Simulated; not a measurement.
# Ba2PdZn3Au, PBE: a self-consistent calculation at fixed positions

Program: an electronic-structure code (development build), plane waves with its own PAW datasets. The cell is a crystal's, with a point defect. It was generated, and needn't be a real material.

## Input

Lengths are in Å, energies in eV and positions fractional. Keys for the starting density, mixing and convergence are left out.

```yaml
crystal:
  lattice:
    - [-0.034606, -0.015596, 4.18463]
    - [-0.02636, -4.425766, 0.016588]
    - [7.375903, 2.263759, -2.160756]
  atoms:
    - { symbol: Ba, position: [0.353925, 0.355066, 0.713133] }
    - { symbol: Ba, position: [0.604366, 0.641335, 0.283706] }
    - { symbol: Pd, position: [0.069806, 0.991025, 0.993344] }
    - { symbol: Zn, position: [0.057325, 0.451986, 0.985369] }
    - { symbol: Zn, position: [0.138067, 0.210737, 0.295539] }
    - { symbol: Zn, position: [0.830948, 0.80215, 0.669367] }
    - { symbol: Au, position: [0.588486, 0.031762, 0.028457] }
kpoints:
  mp_grid: { grid: [5, 4, 3], shift: [0.0, 0.5, 0.0] }
magnetization:
  spin_polarized: false
scf:
  occupations: { method: fermi_dirac }
  lower_state_search: "off"
hamiltonian:
  pseudopotentials: { kind: paw }
  xc: pbe
basis:
  ecutwfc: 420
```

## Result

- Free energy: -41969.9026 eV per cell, -5995.7004 eV per atom (its zero depends on the PAW datasets)
- Energy extrapolated to zero smearing: -41969.8239 eV per cell
- Valence electrons: 93
- k-points at the start of the run: 30
- Spin: not polarised

Electrons near each atom are the smooth valence density's integral over a sphere (radii in Å: Ba 1.40, Pd 1.40, Zn 1.40, Au 1.40). The spheres may overlap, only waves up to 11 Å⁻¹ are summed, and the values aren't ionic charges.

| Atom | Electrons |
|---|---|
| Ba 1 | 7.57 |
| Ba 2 | 7.63 |
| Pd 3 | 19.05 |
| Zn 4 | 12.21 |
| Zn 5 | 11.62 |
| Zn 6 | 11.44 |
| Au 7 | 18.98 |

Long-wave Fourier components of the smooth valence density, as its integral over the cell times exp(-iG·r), in electrons:

| h k l | d, Å | Re | Im |
|---|---|---|---|
| 0 0 1 | 7.344 | 32.7 | -2.37 |
| 0 1 -1 | 4.251 | 27.6 | -4.48 |
| 0 1 0 | 4.224 | 17.9 | -5.33 |
| 1 0 -1 | 4.042 | 12.6 | -6.30 |
| 1 0 0 | 4.007 | 13.1 | -1.71 |
| 0 0 2 | 3.672 | 14.0 | -4.98 |
| 0 1 -2 | 3.302 | 8.28 | 4.60 |
| 0 1 1 | 3.264 | 5.54 | -7.89 |
| 1 0 -2 | 3.207 | -3.97 | -5.35 |
| 1 0 1 | 3.155 | 0.12 | -1.38 |
| 1 1 -1 | 3.051 | 15.7 | 2.94 |
| 1 -1 0 | 3.029 | 15.4 | 6.80 |
| 1 1 -2 | 2.838 | -12.0 | 1.38 |
| 1 -1 -1 | 2.804 | -19.9 | 1.34 |

This state isn't known to be the ground state.
